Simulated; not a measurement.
# HgO2K2, r2SCAN: a self-consistent calculation at fixed positions

Program: an electronic-structure code (development build), plane waves with its own PAW datasets. The cell matches entry 1540108 of the Crystallography Open Database, at 0.965 times its volume per atom.

## Input

Lengths are in Å, energies in eV and positions fractional. Keys for the starting density, mixing and convergence are left out.

```yaml
crystal:
  lattice:
    - [-1.93656801, 1.93656801, 6.90346975]
    - [1.93656801, -1.93656801, 6.90346975]
    - [1.93656801, 1.93656801, -6.90346975]
  atoms:
    - { symbol: Hg, position: [0.0, 0.0, 0.0] }
    - { symbol: O, position: [0.1399, 0.1399, 0.0] }
    - { symbol: O, position: [0.8601, 0.8601, 0.0] }
    - { symbol: K, position: [0.3302, 0.3302, 0.0] }
    - { symbol: K, position: [0.6698, 0.6698, 0.0] }
kpoints:
  mp_grid: { grid: [5, 5, 7], shift: [0.0, 0.0, 0.5] }
magnetization:
  spin_polarized: false
scf:
  occupations: { method: methfessel_paxton, width: 0.1019 }
  lower_state_search: "off"
hamiltonian:
  pseudopotentials: { kind: paw }
  xc: r2scan
basis:
  ecutwfc: 500
```

## Result

- Free energy: -18050.6982 eV per cell, -3610.1396 eV per atom (its zero depends on the PAW datasets)
- Energy extrapolated to zero smearing: -18050.6982 eV per cell
- Valence electrons: 50
- k-points at the start of the run: 54
- Spin: not polarised

Electrons near each atom are the smooth valence density's integral over a sphere (radii in Å: Hg 1.40, O 0.95, K 1.40). The spheres may overlap, only waves up to 11 Å⁻¹ are summed, and the values aren't ionic charges.

| Atom | Electrons |
|---|---|
| Hg 1 | 18.98 |
| O 2 | 5.65 |
| O 3 | 5.65 |
| K 4 | 7.89 |
| K 5 | 7.89 |

Long-wave Fourier components of the smooth valence density, as its integral over the cell times exp(-iG·r), in electrons:

| h k l | d, Å | Re | Im |
|---|---|---|---|
| 1 1 -1 | 6.904 | 7.46 | 0.00 |
| 0 1 0 | 3.729 | 15.3 | 0.00 |
| 0 1 -1 | 3.729 | 15.3 | 0.00 |
| 1 0 0 | 3.729 | 15.3 | 0.00 |
| 1 0 -1 | 3.729 | 15.3 | 0.00 |
| 2 2 -2 | 3.452 | -0.52 | 0.00 |
| 1 2 -1 | 2.963 | 14.4 | 0.00 |
| 1 2 -2 | 2.963 | 14.4 | 0.00 |
| 2 1 -1 | 2.963 | 14.4 | 0.00 |
| 2 1 -2 | 2.963 | 14.4 | 0.00 |
| 0 0 1 | 2.739 | 29.1 | 0.00 |
| 1 -1 0 | 2.739 | 29.1 | 0.00 |
| 0 2 -1 | 2.546 | 4.56 | 0.00 |
| 1 1 0 | 2.546 | 4.56 | 0.00 |

This state isn't known to be the ground state.
